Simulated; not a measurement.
# O8H4In4, r2SCAN: a self-consistent calculation at fixed positions

Program: an electronic-structure code (development build), plane waves with its own PAW datasets. The cell is a known structure type with other elements put in, at an estimated volume, with no exact symmetry. It was generated, and needn't be a real material.

## Input

Lengths are in Å, energies in eV and positions fractional. Keys for the starting density, mixing and convergence are left out.

```yaml
crystal:
  lattice:
    - [4.87012898, 0.00035269, -0.05370565]
    - [0.00076467, 10.66105037, -0.03192516]
    - [-0.03527222, -0.00968346, 3.1400943]
  atoms:
    - { symbol: O, position: [0.701972, 0.191839, 0.262799] }
    - { symbol: O, position: [0.277832, 0.802992, 0.759649] }
    - { symbol: O, position: [0.224837, 0.314969, 0.754894] }
    - { symbol: O, position: [0.799071, 0.69793, 0.255705] }
    - { symbol: H, position: [0.415168, 0.085657, 0.251912] }
    - { symbol: H, position: [0.603357, 0.913574, 0.757648] }
    - { symbol: H, position: [0.91219, 0.417563, 0.741604] }
    - { symbol: H, position: [0.107747, 0.58275, 0.259223] }
    - { symbol: In, position: [0.033283, 0.853755, 0.269157] }
    - { symbol: In, position: [0.960866, 0.150762, 0.74655] }
    - { symbol: In, position: [0.564914, 0.641109, 0.754917] }
    - { symbol: In, position: [0.439363, 0.357458, 0.25598] }
    - { symbol: O, position: [0.190502, 0.04664, 0.25289] }
    - { symbol: O, position: [0.819526, 0.945114, 0.743605] }
    - { symbol: O, position: [0.704092, 0.444991, 0.733651] }
    - { symbol: O, position: [0.284703, 0.554922, 0.208871] }
kpoints:
  mp_grid: { grid: [4, 2, 6], shift: [0.0, 0.0, 0.0] }
magnetization:
  spin_polarized: false
scf:
  occupations: { method: fermi_dirac, width: 0.0642 }
  lower_state_search: "off"
hamiltonian:
  pseudopotentials: { kind: paw }
  xc: r2scan
basis:
  ecutwfc: 500
```

## Result

- Free energy: -27061.6098 eV per cell, -1691.3506 eV per atom (its zero depends on the PAW datasets)
- Energy extrapolated to zero smearing: -27061.6098 eV per cell
- Valence electrons: 104
- k-points at the start of the run: 28
- Spin: not polarised

Electrons near each atom are the smooth valence density's integral over a sphere (radii in Å: O 0.95, H 0.66, In 1.40). The spheres may overlap, only waves up to 11 Å⁻¹ are summed, and the values aren't ionic charges.

| Atom | Electrons |
|---|---|
| O 1 | 5.75 |
| O 2 | 5.76 |
| O 3 | 5.86 |
| O 4 | 5.82 |
| H 5 | 0.66 |
| H 6 | 0.75 |
| H 7 | 0.84 |
| H 8 | 1.16 |
| In 9 | 12.00 |
| In 10 | 11.70 |
| In 11 | 11.71 |
| In 12 | 11.99 |
| O 13 | 5.77 |
| O 14 | 5.85 |
| O 15 | 5.85 |
| O 16 | 5.95 |

Long-wave Fourier components of the smooth valence density, as the integral over the cell of the density times exp(-iG·r), in electrons:

| h k l | d, Å | Re | Im |
|---|---|---|---|
| 0 1 0 | 10.661 | -0.91 | 0.32 |
| 0 2 0 | 5.330 | -8.40 | 1.01 |
| 1 0 0 | 4.869 | 2.51 | -0.04 |
| 1 1 0 | 4.429 | 23.5 | 2.31 |
| 1 -1 0 | 4.429 | 26.9 | -1.20 |
| 1 2 0 | 3.595 | 9.95 | -0.31 |
| 1 -2 0 | 3.595 | -10.4 | -1.14 |
| 0 3 0 | 3.554 | -0.08 | -0.18 |
| 0 0 1 | 3.139 | -0.86 | 0.18 |
| 0 1 -1 | 3.017 | -1.99 | 1.50 |
| 0 1 1 | 3.007 | -1.01 | -0.17 |
| 1 3 0 | 2.870 | -19.7 | -0.96 |
| 1 -3 0 | 2.870 | -17.4 | -1.74 |
| 0 2 -1 | 2.712 | -2.99 | -1.36 |

This state isn't known to be the ground state.
